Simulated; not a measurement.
# Co2Sc2O4, r2SCAN +U: a self-consistent calculation at fixed positions

Program: an electronic-structure code (development build), plane waves with its own PAW datasets. The cell is a known structure type with other elements put in, at an estimated volume. It was generated, and needn't be a real material.

## Input

Lengths are in Å, energies in eV and positions fractional. Keys for the starting density, mixing and convergence are left out.

```yaml
crystal:
  lattice:
    - [1.60990973, 2.78844119, 0.0]
    - [-1.60990973, 2.78844119, 0.0]
    - [0.0, 0.0, 11.41912682]
  atoms:
    - { symbol: Co, position: [0.3333, 0.3334, 0.25] }
    - { symbol: Co, position: [0.6666, 0.6667, 0.75] }
    - { symbol: Sc, position: [0.0, 0.0, 0.0] }
    - { symbol: Sc, position: [0.0, 0.0, 0.5] }
    - { symbol: O, position: [0.3333, 0.3334, 0.08945] }
    - { symbol: O, position: [0.6666, 0.6667, 0.58945] }
    - { symbol: O, position: [0.3333, 0.3334, 0.41055] }
    - { symbol: O, position: [0.6667, 0.6667, 0.91055] }
kpoints:
  mp_grid: { grid: [6, 6, 2], shift: [0.0, 0.0, 0.0] }
magnetization:
  spin_polarized: true
scf:
  occupations: { method: gaussian, width: 0.0118 }
hamiltonian:
  pseudopotentials: { kind: paw }
  xc: r2scan
  hubbard:
    projectors: all-electron-ortho-atomic
    sites: [{ species: Co, l: d, u_eff: 2.07 }]
basis:
  ecutwfc: 500
```

## Result

- Free energy: -16827.0431 eV per cell, -2103.3804 eV per atom (its zero depends on the PAW datasets)
- Energy extrapolated to zero smearing: -16827.0431 eV per cell
- Valence electrons: 80
- k-points at the start of the run: 40
- Spin: collinear
- Total spin moment of the cell: about 4.0 μB

Electrons near each atom are the smooth valence density's integral over a sphere (radii in Å: Co 1.39, Sc 1.40, O 0.95). The spheres may overlap, only waves up to 11 Å⁻¹ are summed, and the values aren't ionic charges. The spin moments are the program's own, from other spheres that don't overlap.

| Atom | Electrons | Spin moment, μB |
|---|---|---|
| Co 1 | 16.85 | 1.79 |
| Co 2 | 16.85 | 1.79 |
| Sc 3 | 9.92 | 0.00 |
| Sc 4 | 9.92 | 0.00 |
| O 5 | 5.82 | 0.01 |
| O 6 | 5.82 | 0.01 |
| O 7 | 5.82 | 0.01 |
| O 8 | 5.82 | 0.01 |

Long-wave Fourier components of the smooth valence density, as its integral over the cell times exp(-iG·r), in electrons:

| h k l | d, Å | Re | Im |
|---|---|---|---|
| 0 0 2 | 5.710 | -3.10 | 0.00 |
| 0 0 4 | 2.855 | 25.8 | 0.00 |
| 0 1 0 | 2.788 | -8.92 | 0.01 |
| 1 0 0 | 2.788 | -8.92 | -0.01 |
| 1 1 0 | 2.788 | -8.91 | 0.00 |
| 0 1 1 | 2.709 | -28.3 | 0.01 |
| 0 1 -1 | 2.709 | 28.3 | -0.01 |
| 1 0 1 | 2.709 | -28.3 | -0.01 |
| 1 0 -1 | 2.709 | 28.3 | 0.01 |
| 1 1 1 | 2.709 | 28.3 | 0.00 |
| 1 1 -1 | 2.709 | -28.3 | 0.00 |
| 0 1 2 | 2.506 | 18.5 | 0.00 |
| 0 1 -2 | 2.506 | 18.5 | 0.00 |
| 1 0 2 | 2.506 | 18.5 | 0.01 |

This state isn't known to be the ground state.
